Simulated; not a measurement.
# Au4Sb6, a composed functional: a self-consistent calculation at fixed positions

Program: an electronic-structure code (development build), plane waves with its own PAW datasets. The cell is a known structure type with other elements put in, then strained and with its atoms displaced. It was generated, and needn't be a real material.

## Input

Lengths are in Å, energies in eV and positions fractional. Keys for the starting density, mixing and convergence are left out.

```yaml
crystal:
  lattice:
    - [6.587102, -0.003464, 0.058238]
    - [3.297817, -7.994923, -0.091319]
    - [1.612628, -0.074862, -4.895752]
  atoms:
    - { symbol: Au, position: [0.123036, 0.759446, 0.042442] }
    - { symbol: Au, position: [0.889083, 0.222272, 0.99254] }
    - { symbol: Au, position: [0.502206, 0.489229, 0.474445] }
    - { symbol: Au, position: [0.015827, 0.489116, 0.520239] }
    - { symbol: Sb, position: [0.698948, 0.011962, 0.536679] }
    - { symbol: Sb, position: [0.313949, 0.028734, 0.44499] }
    - { symbol: Sb, position: [0.560328, 0.244779, 0.865034] }
    - { symbol: Sb, position: [0.243738, 0.256843, 0.16339] }
    - { symbol: Sb, position: [0.440849, 0.744383, 0.209816] }
    - { symbol: Sb, position: [0.795331, 0.76002, 0.81645] }
kpoints:
  mp_grid: { grid: [3, 3, 4], shift: [0.0, 0.0, 0.5] }
magnetization:
  spin_polarized: false
scf:
  occupations: { method: cold, width: 0.0196 }
  lower_state_search: "off"
hamiltonian:
  pseudopotentials: { kind: paw }
  xc: { exchange: rpw86, correlation: pbe }
basis:
  ecutwfc: 420
```

## Result

- Free energy: -92114.9893 eV per cell, -9211.4989 eV per atom (its zero depends on the PAW datasets)
- Energy extrapolated to zero smearing: -92114.9893 eV per cell
- Valence electrons: 166
- k-points at the start of the run: 18
- Spin: not polarised

Electrons near each atom are the smooth valence density's integral over a sphere (radii in Å: Au 1.40, Sb 1.40). The spheres may overlap, only waves up to 11 Å⁻¹ are summed, and the values aren't ionic charges.

| Atom | Electrons |
|---|---|
| Au 1 | 17.88 |
| Au 2 | 17.89 |
| Au 3 | 17.93 |
| Au 4 | 17.83 |
| Sb 5 | 13.50 |
| Sb 6 | 13.60 |
| Sb 7 | 13.93 |
| Sb 8 | 14.00 |
| Sb 9 | 13.57 |
| Sb 10 | 13.46 |

Long-wave Fourier components of the smooth valence density, as its integral over the cell times exp(-iG·r), in electrons:

| h k l | d, Å | Re | Im |
|---|---|---|---|
| 0 1 0 | 7.990 | -3.84 | -5.63 |
| 1 0 0 | 5.857 | -3.91 | -2.40 |
| 1 1 0 | 5.824 | -0.34 | 8.20 |
| 0 0 1 | 4.908 | -1.21 | -7.09 |
| 1 1 1 | 4.452 | 0.20 | -3.59 |
| 1 0 1 | 4.400 | -14.3 | 7.94 |
| 0 1 1 | 4.240 | 15.1 | -0.53 |
| 0 1 -1 | 4.127 | 8.02 | -2.32 |
| 1 -1 0 | 4.078 | -9.58 | 1.00 |
| 1 2 0 | 4.044 | -9.17 | 2.61 |
| 0 2 0 | 3.995 | -21.4 | -3.96 |
| 1 2 1 | 3.523 | 22.2 | -0.72 |
| 1 -1 1 | 3.446 | 5.95 | -4.61 |
| 1 0 -1 | 3.340 | 48.6 | -6.02 |

This state isn't known to be the ground state.
